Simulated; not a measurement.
# ONH3, PBE: a self-consistent calculation at fixed positions

Program: an electronic-structure code (development build), plane waves with its own PAW datasets. The system is an isolated atom, molecule or cluster in a periodic box.

## Input

Lengths are in Å, energies in eV and positions fractional. Keys for the starting density, mixing and convergence are left out.

```yaml
crystal:
  lattice:
    - [12.168836, 0.0, 0.0]
    - [0.0, 11.431759, 0.0]
    - [0.0, 0.0, 12.551898]
  atoms:
    - { symbol: O, position: [0.539530983, 0.465701177, 0.45409729] }
    - { symbol: "N", position: [0.475430306, 0.521832368, 0.530151161] }
    - { symbol: H, position: [0.573416215, 0.525442737, 0.413565201] }
    - { symbol: H, position: [0.426583785, 0.454088311, 0.56079979] }
    - { symbol: H, position: [0.526571977, 0.545911689, 0.586434799] }
kpoints:
  mp_grid: { grid: [1, 1, 1], shift: [0.0, 0.0, 0.0] }
magnetization:
  spin_polarized: false
scf:
  occupations: { method: fixed }
  lower_state_search: "off"
hamiltonian:
  pseudopotentials: { kind: paw }
  xc: pbe
basis:
  ecutwfc: 420
```

## Result

- Free energy: -997.3339 eV per cell, -199.4668 eV per atom (its zero depends on the PAW datasets)
- Valence electrons: 14
- k-points at the start of the run: 1
- Spin: not polarised

Electrons near each atom are the smooth valence density's integral over a sphere (radii in Å: O 0.95, N 1.02, H 0.66). The spheres may overlap, only waves up to 11 Å⁻¹ are summed, and the values aren't ionic charges.

| Atom | Electrons |
|---|---|
| O 1 | 6.00 |
| N 2 | 5.54 |
| H 3 | 1.12 |
| H 4 | 0.91 |
| H 5 | 1.05 |

Long-wave Fourier components of the smooth valence density, as its integral over the cell times exp(-iG·r), in electrons:

| h k l | d, Å | Re | Im |
|---|---|---|---|
| 0 0 1 | 12.552 | -13.0 | -0.47 |
| 1 0 0 | 12.169 | -13.2 | 0.79 |
| 0 1 0 | 11.432 | -13.3 | -0.48 |
| 1 0 1 | 8.737 | 13.1 | -0.27 |
| 1 0 -1 | 8.737 | 11.5 | -1.12 |
| 0 1 1 | 8.452 | 11.9 | 0.91 |
| 0 1 -1 | 8.452 | 12.9 | 0.00 |
| 1 1 0 | 8.332 | 12.9 | -0.31 |
| 1 -1 0 | 8.332 | 12.2 | -1.19 |
| 1 1 1 | 6.942 | -12.3 | -0.25 |
| 1 1 -1 | 6.942 | -11.8 | 0.75 |
| 1 -1 1 | 6.942 | -12.6 | 0.77 |
| 1 -1 -1 | 6.942 | -10.2 | 1.39 |
| 0 0 2 | 6.276 | 10.5 | 0.85 |

This state isn't known to be the ground state.
